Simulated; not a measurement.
# Be8B2, PBE: a self-consistent calculation at fixed positions

Program: an electronic-structure code (development build), plane waves with its own PAW datasets. The cell is strained, with displaced atoms. It was generated, and needn't be a real material.

## Input

Lengths are in Å, energies in eV and positions fractional. Keys for the starting density, mixing and convergence are left out.

```yaml
crystal:
  lattice:
    - [3.316133, 0.002045, -0.01932]
    - [0.002045, 3.327212, -0.041112]
    - [-0.040429, -0.086032, 7.004548]
  atoms:
    - { symbol: Be, position: [0.003628, 0.003324, 0.005197] }
    - { symbol: Be, position: [0.489318, 0.514366, 0.997007] }
    - { symbol: Be, position: [0.008725, 0.488976, 0.48151] }
    - { symbol: Be, position: [0.499806, 0.996242, 0.521594] }
    - { symbol: B, position: [0.997333, 0.498102, 0.167586] }
    - { symbol: B, position: [0.501513, 0.996964, 0.832996] }
    - { symbol: Be, position: [0.995614, 0.009315, 0.308488] }
    - { symbol: Be, position: [0.521644, 0.503507, 0.313304] }
    - { symbol: Be, position: [0.489485, 0.497634, 0.692875] }
    - { symbol: Be, position: [0.005061, 0.010142, 0.701667] }
kpoints:
  mp_grid: { grid: [5, 5, 3], shift: [0.5, 0.5, 0.0] }
magnetization:
  spin_polarized: false
scf:
  occupations: { method: fermi_dirac, width: 0.0135 }
  lower_state_search: "off"
hamiltonian:
  pseudopotentials: { kind: paw }
  xc: pbe
basis:
  ecutwfc: 420
```

## Result

- Free energy: -1053.8725 eV per cell, -105.3872 eV per atom (its zero depends on the PAW datasets)
- Energy extrapolated to zero smearing: -1053.8718 eV per cell
- Valence electrons: 22
- k-points at the start of the run: 38
- Spin: not polarised

Electrons near each atom are the smooth valence density's integral over a sphere (radii in Å: Be 1.31, B 1.15). The spheres may overlap, only waves up to 11 Å⁻¹ are summed, and the values aren't ionic charges.

| Atom | Electrons |
|---|---|
| Be 1 | 2.49 |
| Be 2 | 2.45 |
| Be 3 | 2.61 |
| Be 4 | 2.60 |
| B 5 | 3.18 |
| B 6 | 3.21 |
| Be 7 | 2.65 |
| Be 8 | 2.64 |
| Be 9 | 2.67 |
| Be 10 | 2.66 |

Long-wave Fourier components of the smooth valence density, as its integral over the cell times exp(-iG·r), in electrons:

| h k l | d, Å | Re | Im |
|---|---|---|---|
| 0 0 1 | 7.003 | 0.36 | 0.06 |
| 0 0 2 | 3.501 | -1.01 | 0.09 |
| 0 1 0 | 3.326 | 0.00 | -0.08 |
| 0 1 -1 | 3.034 | 0.11 | -2.62 |
| 1 0 -1 | 3.010 | -0.13 | 2.76 |
| 1 0 1 | 2.984 | 0.24 | -2.77 |
| 0 1 1 | 2.976 | 0.04 | 2.78 |
| 0 1 -2 | 2.442 | 0.00 | -1.51 |
| 1 0 -2 | 2.422 | 0.04 | 1.45 |
| 1 0 2 | 2.394 | -0.10 | -1.57 |
| 0 1 2 | 2.382 | -0.08 | 1.45 |
| 1 1 0 | 2.350 | -0.74 | -0.16 |
| 1 -1 0 | 2.347 | -0.73 | 0.14 |
| 0 0 3 | 2.334 | -0.98 | -0.08 |

This state isn't known to be the ground state.
